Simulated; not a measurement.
# Tm2Te2, r2SCAN +U: a self-consistent calculation at fixed positions

Program: an electronic-structure code (development build), plane waves with its own PAW datasets. The cell is a known structure type with other elements put in, at an estimated volume. It was generated, and needn't be a real material.

## Input

Lengths are in Å, energies in eV and positions fractional. Keys for the starting density, mixing and convergence are left out.

```yaml
crystal:
  lattice:
    - [6.27426661, 3.13713331, 3.13713331]
    - [3.13713331, 6.27426661, 3.13713331]
    - [3.13713331, 3.13713331, 6.27426661]
  atoms:
    - { symbol: Tm, position: [0.0, 0.0, 0.0], spin: 1.0 }
    - { symbol: Tm, position: [0.5, 0.5, 0.5], spin: -1.0 }
    - { symbol: Te, position: [0.25, 0.25, 0.25] }
    - { symbol: Te, position: [0.75, 0.75, 0.75] }
kpoints:
  mp_grid: { grid: [5, 5, 5], shift: [0.5, 0.5, 0.5] }
magnetization:
  spin_polarized: true
scf:
  occupations: { method: fermi_dirac, width: 0.0606 }
hamiltonian:
  pseudopotentials: { kind: paw }
  xc: r2scan
  hubbard:
    projectors: all-electron-ortho-atomic
    sites: [{ species: Tm, l: f, u_eff: 4.96 }]
basis:
  ecutwfc: 500
```

## Result

- Free energy: -39841.7020 eV per cell, -9960.4255 eV per atom (its zero depends on the PAW datasets)
- Energy extrapolated to zero smearing: -39841.7012 eV per cell
- Valence electrons: 78
- k-points at the start of the run: 19
- Spin: collinear
- Total spin moment of the cell: about 0.0 μB

Electrons near each atom are the smooth valence density's integral over a sphere (radii in Å: Tm 1.40, Te 1.40). The spheres may overlap, only waves up to 11 Å⁻¹ are summed, and the values aren't ionic charges. The spin moments are the program's own, from other spheres that don't overlap.

| Atom | Electrons | Spin moment, μB |
|---|---|---|
| Tm 1 | 20.92 | 1.02 |
| Tm 2 | 20.92 | -1.02 |
| Te 3 | 14.40 | 0.00 |
| Te 4 | 14.40 | 0.00 |

Long-wave Fourier components of the smooth valence density, as its integral over the cell times exp(-iG·r), in electrons:

| h k l | d, Å | Re | Im |
|---|---|---|---|
| 2 2 2 | 3.622 | 12.9 | 0.00 |
| 1 1 0 | 3.622 | 12.9 | 0.00 |
| 0 1 1 | 3.622 | 12.9 | 0.00 |
| 1 0 1 | 3.622 | 12.9 | 0.00 |
| 1 2 1 | 3.137 | 52.2 | 0.00 |
| 2 1 1 | 3.137 | 52.2 | 0.00 |
| 1 1 2 | 3.137 | 52.2 | 0.00 |
| 2 3 3 | 2.218 | 39.5 | 0.00 |
| 3 2 3 | 2.218 | 39.5 | 0.00 |
| 3 3 2 | 2.218 | 39.5 | 0.00 |
| 0 1 -1 | 2.218 | 39.5 | 0.00 |
| 1 0 -1 | 2.218 | 39.5 | 0.00 |
| 1 -1 0 | 2.218 | 39.5 | 0.00 |
| 3 4 3 | 1.892 | 11.4 | 0.00 |

This state isn't known to be the ground state. An open f shell has many self-consistent states, and a run often ends in a higher one.
